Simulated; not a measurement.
# La2B4C4, r2SCAN: a self-consistent calculation at fixed positions

Program: an electronic-structure code (development build), plane waves with its own PAW datasets. The cell is strained, with displaced atoms. It was generated, and needn't be a real material.

## Input

Lengths are in Å, energies in eV and positions fractional. Keys for the starting density, mixing and convergence are left out.

```yaml
crystal:
  lattice:
    - [5.475743, 0.0009, 0.00265]
    - [0.0009, 5.473146, 0.001843]
    - [0.001942, 0.001351, 4.00976]
  atoms:
    - { symbol: La, position: [0.01448, 0.007548, 0.982159] }
    - { symbol: La, position: [0.516332, 0.501801, 0.029556] }
    - { symbol: B, position: [0.360313, 0.846559, 0.50636] }
    - { symbol: B, position: [0.17952, 0.35185, 0.526101] }
    - { symbol: B, position: [0.626736, 0.147931, 0.486834] }
    - { symbol: B, position: [0.856669, 0.636824, 0.502334] }
    - { symbol: C, position: [0.156864, 0.669557, 0.485627] }
    - { symbol: C, position: [0.322968, 0.166906, 0.49626] }
    - { symbol: C, position: [0.834636, 0.346104, 0.501758] }
    - { symbol: C, position: [0.670257, 0.824511, 0.489623] }
kpoints:
  mp_grid: { grid: [4, 4, 5], shift: [0.5, 0.5, 0.5] }
magnetization:
  spin_polarized: false
scf:
  occupations: { method: gaussian, width: 0.017 }
  lower_state_search: "off"
hamiltonian:
  pseudopotentials: { kind: paw }
  xc: r2scan
basis:
  ecutwfc: 500
```

## Result

- Free energy: -14165.0479 eV per cell, -1416.5048 eV per atom (its zero depends on the PAW datasets)
- Energy extrapolated to zero smearing: -14165.0476 eV per cell
- Valence electrons: 50
- k-points at the start of the run: 40
- Spin: not polarised

Electrons near each atom are the smooth valence density's integral over a sphere (radii in Å: La 1.40, B 1.15, C 1.06). The spheres may overlap, only waves up to 11 Å⁻¹ are summed, and the values aren't ionic charges.

| Atom | Electrons |
|---|---|
| La 1 | 8.23 |
| La 2 | 8.29 |
| B 3 | 3.53 |
| B 4 | 3.85 |
| B 5 | 3.37 |
| B 6 | 3.87 |
| C 7 | 4.19 |
| C 8 | 4.47 |
| C 9 | 4.10 |
| C 10 | 4.19 |

Long-wave Fourier components of the smooth valence density, as the integral over the cell of the density times exp(-iG·r), in electrons:

| h k l | d, Å | Re | Im |
|---|---|---|---|
| 1 0 0 | 5.476 | -0.19 | -0.27 |
| 0 1 0 | 5.473 | -0.60 | -0.08 |
| 0 0 1 | 4.010 | -8.06 | -0.69 |
| 1 1 0 | 3.872 | 5.18 | -1.49 |
| 1 -1 0 | 3.870 | 6.44 | -1.51 |
| 1 0 1 | 3.237 | 0.46 | 1.85 |
| 0 1 1 | 3.236 | 0.83 | 0.84 |
| 1 0 -1 | 3.234 | -0.27 | -1.24 |
| 0 1 -1 | 3.233 | 0.04 | -1.45 |
| 1 1 1 | 2.787 | 11.5 | -1.15 |
| 1 -1 1 | 2.785 | 10.1 | 0.09 |
| 1 -1 -1 | 2.784 | 10.4 | 0.16 |
| 1 1 -1 | 2.784 | 10.9 | -0.42 |
| 2 0 0 | 2.738 | 0.64 | -1.28 |

This state isn't known to be the ground state.
